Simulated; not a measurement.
# B4Ir4Eu2, PBE: a self-consistent calculation at fixed positions

Program: an electronic-structure code (development build), plane waves with its own PAW datasets. The cell is strained, with displaced atoms. It was generated, and needn't be a real material.

## Input

Lengths are in Å, energies in eV and positions fractional. Keys for the starting density, mixing and convergence are left out.

```yaml
crystal:
  lattice:
    - [0.108039, 4.641797, 3.047576]
    - [-0.088366, -4.537697, 2.885853]
    - [5.377684, 0.060121, -2.949259]
  atoms:
    - { symbol: B, position: [0.69873, 0.79913, 0.244149] }
    - { symbol: B, position: [0.048259, 0.449406, 0.2412] }
    - { symbol: B, position: [0.299171, 0.1965, 0.754616] }
    - { symbol: B, position: [0.95783, 0.561621, 0.752549] }
    - { symbol: Ir, position: [0.748524, 0.489832, 0.990519] }
    - { symbol: Ir, position: [0.00078, 0.75671, 0.517864] }
    - { symbol: Ir, position: [0.249613, 0.494965, 0.010826] }
    - { symbol: Ir, position: [0.993957, 0.238919, 0.488628] }
    - { symbol: Eu, position: [0.380796, 0.130223, 0.254752] }
    - { symbol: Eu, position: [0.622298, 0.881615, 0.747756] }
kpoints:
  mp_grid: { grid: [4, 4, 4], shift: [0.5, 0.0, 0.5] }
magnetization:
  spin_polarized: false
scf:
  occupations: { method: fermi_dirac }
  lower_state_search: "off"
hamiltonian:
  pseudopotentials: { kind: paw }
  xc: pbe
basis:
  ecutwfc: 420
```

## Result

- Free energy: -65891.5466 eV per cell, -6589.1547 eV per atom (its zero depends on the PAW datasets)
- Energy extrapolated to zero smearing: -65890.6998 eV per cell
- Valence electrons: 114
- k-points at the start of the run: 32
- Spin: not polarised

Electrons near each atom are the smooth valence density's integral over a sphere (radii in Å: B 1.15, Ir 1.40, Eu 1.40). The spheres may overlap, only waves up to 11 Å⁻¹ are summed, and the values aren't ionic charges.

| Atom | Electrons |
|---|---|
| B 1 | 3.20 |
| B 2 | 3.27 |
| B 3 | 3.26 |
| B 4 | 3.26 |
| Ir 5 | 16.46 |
| Ir 6 | 16.53 |
| Ir 7 | 16.49 |
| Ir 8 | 16.47 |
| Eu 9 | 14.78 |
| Eu 10 | 14.79 |

Long-wave Fourier components of the smooth valence density, as its integral over the cell times exp(-iG·r), in electrons:

| h k l | d, Å | Re | Im |
|---|---|---|---|
| 0 0 1 | 5.384 | -0.23 | 0.47 |
| 1 0 0 | 4.630 | 10.8 | 0.54 |
| 1 -1 0 | 4.585 | -0.22 | -0.08 |
| 1 0 -1 | 4.532 | -9.63 | -1.06 |
| 0 1 -1 | 4.492 | -10.5 | -1.98 |
| 0 1 0 | 4.432 | -9.41 | -1.76 |
| 1 -1 1 | 3.565 | -15.3 | -0.45 |
| 1 -1 -1 | 3.420 | 12.8 | 0.79 |
| 1 0 1 | 2.967 | -31.9 | 0.33 |
| 1 1 -1 | 2.965 | -0.62 | -0.04 |
| 0 1 -2 | 2.921 | -34.1 | -1.14 |
| 1 0 -2 | 2.890 | 32.4 | 1.37 |
| 0 1 1 | 2.872 | -33.6 | -0.15 |
| 2 -1 0 | 2.697 | 3.25 | -0.85 |

This state isn't known to be the ground state.
